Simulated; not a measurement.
# NbGa, ωPBEh: a self-consistent calculation at fixed positions

Program: an electronic-structure code (development build), plane waves with its own PAW datasets. The cell is a known structure type with other elements put in, then strained and with its atoms displaced. It was generated, and needn't be a real material.

## Input

Lengths are in Å, energies in eV and positions fractional. Keys for the starting density, mixing and convergence are left out.

```yaml
crystal:
  lattice:
    - [-0.043751, 2.486585, 2.461899]
    - [2.352431, -0.071528, 2.489676]
    - [2.330106, 2.492038, -0.049203]
  atoms:
    - { symbol: Nb, position: [0.046824, 0.021619, 0.99075] }
    - { symbol: Ga, position: [0.514458, 0.428375, 0.602017] }
kpoints:
  mp_grid: { grid: [4, 4, 4], shift: [0, 0, 0] }
magnetization:
  spin_polarized: false
scf:
  occupations: { method: fermi_dirac }
hamiltonian:
  pseudopotentials: { kind: paw }
  xc: wpbeh
basis:
  ecutwfc: 420
```

## Result

The hybrid ran on the mesh above. Its free energy and density were then corrected to a 6×6×6 mesh, by adding the change that a PBE run showed between the two meshes.

- Free energy: -8334.5010 eV per cell, -4167.2505 eV per atom (its zero depends on the PAW datasets)
- Valence electrons: 26
- k-points at the start of the run: 36
- Spin: not polarised

Electrons near each atom are the smooth valence density's integral over a sphere (radii in Å: Nb 1.40, Ga 1.40). The spheres may overlap, only waves up to 11 Å⁻¹ are summed, and the values aren't ionic charges.

| Atom | Electrons |
|---|---|
| Nb 1 | 11.77 |
| Ga 2 | 13.19 |

Long-wave Fourier components of the smooth valence density, as its integral over the cell times exp(-iG·r), in electrons:

| h k l | d, Å | Re | Im |
|---|---|---|---|
| 0 1 0 | 2.885 | -1.61 | -4.78 |
| 0 0 1 | 2.850 | -0.72 | 5.70 |
| 1 0 0 | 2.846 | -2.73 | -1.05 |
| 1 1 1 | 2.778 | -2.64 | 0.18 |
| 1 0 1 | 2.523 | 11.4 | -6.76 |
| 1 1 0 | 2.499 | 12.5 | 0.66 |
| 0 1 1 | 2.362 | 12.5 | -1.87 |
| 0 1 -1 | 1.804 | 5.85 | 5.08 |
| 2 1 1 | 1.749 | 7.91 | -3.94 |
| 1 -1 0 | 1.749 | 8.02 | -3.61 |
| 1 0 -1 | 1.725 | 7.68 | 2.27 |
| 1 2 1 | 1.709 | 8.22 | -0.25 |
| 1 1 2 | 1.702 | 6.11 | -5.61 |
| 1 -1 1 | 1.534 | -0.06 | 4.84 |

This state isn't known to be the ground state.
